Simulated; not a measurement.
# Te3Ni, r2SCAN: a self-consistent calculation at fixed positions

Program: an electronic-structure code (development build), plane waves with its own PAW datasets. The cell is a known structure type with other elements put in, then strained and with its atoms displaced. It was generated, and needn't be a real material.

## Input

Lengths are in Å, energies in eV and positions fractional. Keys for the starting density, mixing and convergence are left out.

```yaml
crystal:
  lattice:
    - [4.729182, 0.031874, 0.05798]
    - [0.031874, 4.670576, 0.078009]
    - [0.05798, 0.078009, 4.692579]
  atoms:
    - { symbol: Te, position: [0.005984, 0.522488, 0.518456] }
    - { symbol: Te, position: [0.474853, 0.033239, 0.436671] }
    - { symbol: Te, position: [0.491093, 0.470317, 0.965325] }
    - { symbol: Ni, position: [0.95073, 0.049574, 0.987197] }
kpoints:
  mp_grid: { grid: [4, 4, 4], shift: [0.0, 0.0, 0.5] }
magnetization:
  spin_polarized: false
scf:
  occupations: { method: fermi_dirac }
  lower_state_search: "off"
hamiltonian:
  pseudopotentials: { kind: paw }
  xc: r2scan
basis:
  ecutwfc: 500
```

## Result

- Free energy: -26826.6304 eV per cell, -6706.6576 eV per atom (its zero depends on the PAW datasets)
- Energy extrapolated to zero smearing: -26826.5591 eV per cell
- Valence electrons: 66
- k-points at the start of the run: 32
- Spin: not polarised

Electrons near each atom are the smooth valence density's integral over a sphere (radii in Å: Te 1.40, Ni 1.38). The spheres may overlap, only waves up to 11 Å⁻¹ are summed, and the values aren't ionic charges.

| Atom | Electrons |
|---|---|
| Te 1 | 13.95 |
| Te 2 | 13.96 |
| Te 3 | 13.97 |
| Ni 4 | 17.03 |

Long-wave Fourier components of the smooth valence density, as its integral over the cell times exp(-iG·r), in electrons:

| h k l | d, Å | Re | Im |
|---|---|---|---|
| 1 0 0 | 4.728 | 2.82 | 1.72 |
| 0 0 1 | 4.690 | 4.10 | 0.57 |
| 0 1 0 | 4.668 | 2.72 | -8.00 |
| 1 0 1 | 3.371 | 1.91 | 9.70 |
| 0 1 1 | 3.365 | 4.37 | -11.9 |
| 1 1 0 | 3.344 | 3.93 | 4.75 |
| 1 -1 0 | 3.300 | 2.05 | 2.32 |
| 1 0 -1 | 3.290 | 3.59 | 1.67 |
| 0 1 -1 | 3.255 | 4.80 | 0.35 |
| 1 1 1 | 2.777 | 37.3 | 5.30 |
| 1 -1 -1 | 2.707 | 35.8 | 5.39 |
| 1 -1 1 | 2.691 | 32.8 | 14.8 |
| 1 1 -1 | 2.671 | 37.1 | -5.03 |
| 2 0 0 | 2.364 | 31.3 | 9.50 |

This state isn't known to be the ground state.
